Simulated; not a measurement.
# CsF6Bi, PBE0: a self-consistent calculation at fixed positions

Program: an electronic-structure code (development build), plane waves with its own PAW datasets. The cell is strained, with displaced atoms. It was generated, and needn't be a real material.

## Input

Lengths are in Å, energies in eV and positions fractional. Keys for the starting density, mixing and convergence are left out.

```yaml
crystal:
  lattice:
    - [3.833623, 2.217865, 2.666163]
    - [-3.834132, 2.20288, 2.679332]
    - [-0.013231, -4.399747, 2.65531]
  atoms:
    - { symbol: Cs, position: [0.489243, 0.525321, 0.504795] }
    - { symbol: F, position: [0.747158, 0.788947, 0.095412] }
    - { symbol: F, position: [0.087007, 0.692295, 0.810165] }
    - { symbol: F, position: [0.792584, 0.071012, 0.721457] }
    - { symbol: F, position: [0.244631, 0.205049, 0.873211] }
    - { symbol: F, position: [0.87744, 0.282225, 0.206255] }
    - { symbol: F, position: [0.212918, 0.910138, 0.334712] }
    - { symbol: Bi, position: [0.994586, 0.998046, 0.996638] }
kpoints:
  mp_grid: { grid: [2, 2, 2], shift: [0, 0, 0] }
magnetization:
  spin_polarized: false
scf:
  occupations: { method: fermi_dirac, width: 0.0226 }
hamiltonian:
  pseudopotentials: { kind: paw }
  xc: pbe0
basis:
  ecutwfc: 420
```

## Result

The hybrid ran on the mesh above. Its free energy and density were then corrected to a 4×4×4 mesh, by adding the change that a PBE run showed between the two meshes.

- Free energy: -22919.1780 eV per cell, -2864.8972 eV per atom (its zero depends on the PAW datasets)
- Valence electrons: 66
- k-points at the start of the run: 8
- Spin: not polarised

Electrons near each atom are the smooth valence density's integral over a sphere (radii in Å: Cs 1.40, F 0.96, Bi 1.40). The spheres may overlap, only waves up to 11 Å⁻¹ are summed, and the values aren't ionic charges.

| Atom | Electrons |
|---|---|
| Cs 1 | 6.71 |
| F 2 | 6.94 |
| F 3 | 6.82 |
| F 4 | 6.92 |
| F 5 | 6.87 |
| F 6 | 6.80 |
| F 7 | 6.73 |
| Bi 8 | 14.84 |

Long-wave Fourier components of the smooth valence density, as the integral over the cell of the density times exp(-iG·r), in electrons:

| h k l | d, Å | Re | Im |
|---|---|---|---|
| 0 1 0 | 5.115 | 16.5 | 1.54 |
| 1 0 0 | 5.111 | 18.9 | 1.06 |
| 0 0 1 | 5.083 | 14.8 | 1.93 |
| 1 -1 0 | 3.834 | 12.6 | 1.17 |
| 1 0 -1 | 3.827 | 12.2 | 2.10 |
| 0 1 -1 | 3.814 | 9.62 | -1.06 |
| 1 1 0 | 3.430 | 13.5 | 0.69 |
| 0 1 1 | 3.428 | 12.0 | 0.14 |
| 1 0 1 | 3.416 | 18.3 | 4.39 |
| 1 -1 -1 | 3.068 | 13.2 | -1.04 |
| 1 1 -1 | 3.060 | 10.3 | 4.71 |
| 1 -1 1 | 3.053 | 9.25 | 3.03 |
| 1 1 1 | 2.667 | -18.3 | 0.10 |
| 0 2 0 | 2.558 | -3.27 | -1.54 |

This state isn't known to be the ground state.
